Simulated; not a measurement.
# Sn4Nd2Ca2, revPBE: a self-consistent calculation at fixed positions

Program: an electronic-structure code (development build), plane waves with its own PAW datasets. The cell is a known structure type with other elements put in, at an estimated volume. It was generated, and needn't be a real material.

## Input

Lengths are in Å, energies in eV and positions fractional. Keys for the starting density, mixing and convergence are left out.

```yaml
crystal:
  lattice:
    - [4.783469, 0.0, 0.0]
    - [2.391735, -5.633037, 0.0]
    - [0.0, 0.0, -7.963085]
  atoms:
    - { symbol: Sn, position: [0.36418, 0.27164, 0.94871] }
    - { symbol: Sn, position: [0.63582, 0.72836, 0.44871] }
    - { symbol: Sn, position: [0.63582, 0.72836, 0.05129] }
    - { symbol: Sn, position: [0.36418, 0.27164, 0.55129] }
    - { symbol: Nd, position: [0.78843, 0.42314, 0.75] }
    - { symbol: Nd, position: [0.21157, 0.57686, 0.25] }
    - { symbol: Ca, position: [0.07451, 0.85098, 0.75] }
    - { symbol: Ca, position: [0.92549, 0.14902, 0.25] }
kpoints:
  mp_grid: { grid: [4, 3, 3], shift: [0.0, 0.5, 0.5] }
magnetization:
  spin_polarized: false
scf:
  occupations: { method: fermi_dirac }
  lower_state_search: "off"
hamiltonian:
  pseudopotentials: { kind: paw }
  xc: revpbe
basis:
  ecutwfc: 420
```

## Result

- Free energy: -42436.3315 eV per cell, -5304.5414 eV per atom (its zero depends on the PAW datasets)
- Energy extrapolated to zero smearing: -42435.7579 eV per cell
- Valence electrons: 104
- k-points at the start of the run: 14
- Spin: not polarised

Electrons near each atom are the smooth valence density's integral over a sphere (radii in Å: Sn 1.40, Nd 1.40, Ca 1.40). The spheres may overlap, only waves up to 11 Å⁻¹ are summed, and the values aren't ionic charges.

| Atom | Electrons |
|---|---|
| Sn 1 | 12.37 |
| Sn 2 | 12.37 |
| Sn 3 | 12.37 |
| Sn 4 | 12.37 |
| Nd 5 | 11.80 |
| Nd 6 | 11.80 |
| Ca 7 | 8.44 |
| Ca 8 | 8.44 |

Long-wave Fourier components of the smooth valence density, as its integral over the cell times exp(-iG·r), in electrons:

| h k l | d, Å | Re | Im |
|---|---|---|---|
| 0 1 0 | 5.633 | -16.2 | 0.00 |
| 0 1 1 | 4.599 | 10.8 | 0.00 |
| 0 1 -1 | 4.599 | -10.8 | 0.00 |
| 1 0 0 | 4.403 | -10.5 | 0.00 |
| 1 1 0 | 4.403 | -10.5 | 0.00 |
| 0 0 2 | 3.982 | 0.95 | 0.00 |
| 1 0 1 | 3.853 | -1.17 | 0.00 |
| 1 0 -1 | 3.853 | 1.17 | 0.00 |
| 1 1 1 | 3.853 | 1.17 | 0.00 |
| 1 1 -1 | 3.853 | -1.17 | 0.00 |
| 0 1 2 | 3.251 | 1.85 | 0.00 |
| 0 1 -2 | 3.251 | 1.85 | 0.00 |
| 1 2 0 | 2.954 | 20.3 | 0.00 |
| 1 -1 0 | 2.954 | 20.2 | 0.00 |

This state isn't known to be the ground state.
